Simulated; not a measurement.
# Rb3CsI4, r2SCAN: a self-consistent calculation at fixed positions

Program: an electronic-structure code (development build), plane waves with its own PAW datasets. The cell is a crystal's, with a point defect. It was generated, and needn't be a real material.

## Input

Lengths are in Å, energies in eV and positions fractional. Keys for the starting density, mixing and convergence are left out.

```yaml
crystal:
  lattice:
    - [-7.497969, 3.711593, 3.787883]
    - [3.7144, -3.720357, 7.515362]
    - [3.746837, 3.722463, -0.015165]
  atoms:
    - { symbol: Rb, position: [0.968692, 0.932255, 0.024797] }
    - { symbol: Rb, position: [0.968283, 0.493311, 0.513417] }
    - { symbol: Cs, position: [0.439708, 0.686929, 0.209028] }
    - { symbol: Rb, position: [0.542724, 0.286624, 0.798568] }
    - { symbol: I, position: [0.27228, 0.369329, 0.118588] }
    - { symbol: I, position: [0.261475, 0.887441, 0.644094] }
    - { symbol: I, position: [0.723019, 0.135185, 0.322861] }
    - { symbol: I, position: [0.765635, 0.612548, 0.829306] }
kpoints:
  mp_grid: { grid: [2, 2, 4], shift: [0.0, 0.5, 0.5] }
magnetization:
  spin_polarized: false
scf:
  occupations: { method: fermi_dirac }
  lower_state_search: "off"
hamiltonian:
  pseudopotentials: { kind: paw }
  xc: r2scan
basis:
  ecutwfc: 500
```

## Result

- Free energy: -45644.2536 eV per cell, -5705.5317 eV per atom (its zero depends on the PAW datasets)
- Energy extrapolated to zero smearing: -45644.2536 eV per cell
- Valence electrons: 104
- k-points at the start of the run: 8
- Spin: not polarised

Electrons near each atom are the smooth valence density's integral over a sphere (radii in Å: Rb 1.40, Cs 1.40, I 1.40). The spheres may overlap, only waves up to 11 Å⁻¹ are summed, and the values aren't ionic charges.

| Atom | Electrons |
|---|---|
| Rb 1 | 7.46 |
| Rb 2 | 7.47 |
| Cs 3 | 6.73 |
| Rb 4 | 7.48 |
| I 5 | 15.18 |
| I 6 | 15.13 |
| I 7 | 15.14 |
| I 8 | 15.21 |

Long-wave Fourier components of the smooth valence density, as its integral over the cell times exp(-iG·r), in electrons:

| h k l | d, Å | Re | Im |
|---|---|---|---|
| 0 1 0 | 9.047 | -5.76 | -0.71 |
| 1 0 0 | 8.655 | -3.77 | 2.21 |
| 1 -1 0 | 6.840 | -2.82 | -9.89 |
| 1 1 0 | 5.796 | 4.83 | 4.74 |
| 1 0 -1 | 5.064 | -0.53 | -3.80 |
| 0 0 1 | 5.039 | 5.51 | 1.33 |
| 0 2 0 | 4.524 | 2.35 | 4.10 |
| 1 -1 -1 | 4.508 | -5.08 | 1.89 |
| 0 1 -1 | 4.499 | 8.15 | 1.63 |
| 1 1 -1 | 4.335 | -31.2 | 16.6 |
| 2 0 0 | 4.327 | -31.0 | 8.72 |
| 0 1 1 | 4.312 | -30.0 | -5.11 |
| 1 -2 0 | 4.310 | -30.0 | -2.70 |
| 2 -1 0 | 4.180 | 7.61 | -8.77 |

This state isn't known to be the ground state.
